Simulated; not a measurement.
# Ta2Cu2Li2N8, a composed functional: a self-consistent calculation at fixed positions

Program: an electronic-structure code (development build), plane waves with its own PAW datasets. The cell is a known structure type with other elements put in, at an estimated volume. It was generated, and needn't be a real material.

## Input

Lengths are in Å, energies in eV and positions fractional. Keys for the starting density, mixing and convergence are left out.

```yaml
crystal:
  lattice:
    - [0.0, 5.959041, 0.0]
    - [5.796988, 0.0, 0.0]
    - [2.898494, 2.97952, -4.48723]
  atoms:
    - { symbol: Ta, position: [0.625, 0.375, 0.25] }
    - { symbol: Ta, position: [0.375, 0.625, 0.75] }
    - { symbol: Cu, position: [0.0, 0.0, 0.0] }
    - { symbol: Cu, position: [0.5, 0.0, 0.0] }
    - { symbol: Li, position: [0.0, 0.0, 0.5] }
    - { symbol: Li, position: [0.0, 0.5, 0.5] }
    - { symbol: "N", position: [0.25, 0.25, 0.5] }
    - { symbol: "N", position: [0.75, 0.25, 0.5] }
    - { symbol: "N", position: [0.75, 0.75, 0.5] }
    - { symbol: "N", position: [0.25, 0.75, 0.5] }
    - { symbol: "N", position: [0.25, 0.25, 0.0] }
    - { symbol: "N", position: [0.25, 0.75, 0.0] }
    - { symbol: "N", position: [0.75, 0.25, 0.0] }
    - { symbol: "N", position: [0.75, 0.75, 0.0] }
kpoints:
  mp_grid: { grid: [4, 4, 4], shift: [0.0, 0.0, 0.0] }
magnetization:
  spin_polarized: false
scf:
  occupations: { method: fermi_dirac, width: 0.0858 }
  lower_state_search: "off"
hamiltonian:
  pseudopotentials: { kind: paw }
  xc: { exchange: rpw86, correlation: pbe }
basis:
  ecutwfc: 420
```

## Result

- Free energy: -36829.6236 eV per cell, -2630.6874 eV per atom (its zero depends on the PAW datasets)
- Energy extrapolated to zero smearing: -36829.5171 eV per cell
- Valence electrons: 110
- k-points at the start of the run: 18
- Spin: not polarised

Electrons near each atom are the smooth valence density's integral over a sphere (radii in Å: Ta 1.40, Cu 1.40, Li 1.40, N 1.02). The spheres may overlap, only waves up to 11 Å⁻¹ are summed, and the values aren't ionic charges.

| Atom | Electrons |
|---|---|
| Ta 1 | 12.70 |
| Ta 2 | 12.70 |
| Cu 3 | 18.70 |
| Cu 4 | 18.70 |
| Li 5 | 3.44 |
| Li 6 | 3.44 |
| N 7 | 4.78 |
| N 8 | 4.78 |
| N 9 | 4.78 |
| N 10 | 4.78 |
| N 11 | 4.90 |
| N 12 | 4.90 |
| N 13 | 4.90 |
| N 14 | 4.90 |

Long-wave Fourier components of the smooth valence density, as its integral over the cell times exp(-iG·r), in electrons:

| h k l | d, Å | Re | Im |
|---|---|---|---|
| 1 0 0 | 4.964 | -8.87 | 0.00 |
| 1 0 1 | 4.964 | 8.87 | 0.00 |
| 0 1 0 | 4.870 | 20.0 | 0.00 |
| 0 1 1 | 4.870 | 20.0 | 0.00 |
| 0 0 1 | 4.487 | 28.2 | 0.00 |
| 1 1 0 | 3.049 | 13.4 | 0.00 |
| 1 -1 1 | 3.049 | -13.4 | 0.00 |
| 1 -1 -1 | 3.049 | 13.4 | 0.00 |
| 1 1 2 | 3.049 | -13.4 | 0.00 |
| 2 0 1 | 2.979 | 11.7 | 0.00 |
| 0 2 1 | 2.898 | 37.2 | 0.00 |
| 1 0 -1 | 2.674 | -11.6 | 0.00 |
| 1 0 2 | 2.674 | 11.6 | 0.00 |
| 0 1 2 | 2.658 | 35.3 | 0.00 |

This state isn't known to be the ground state.
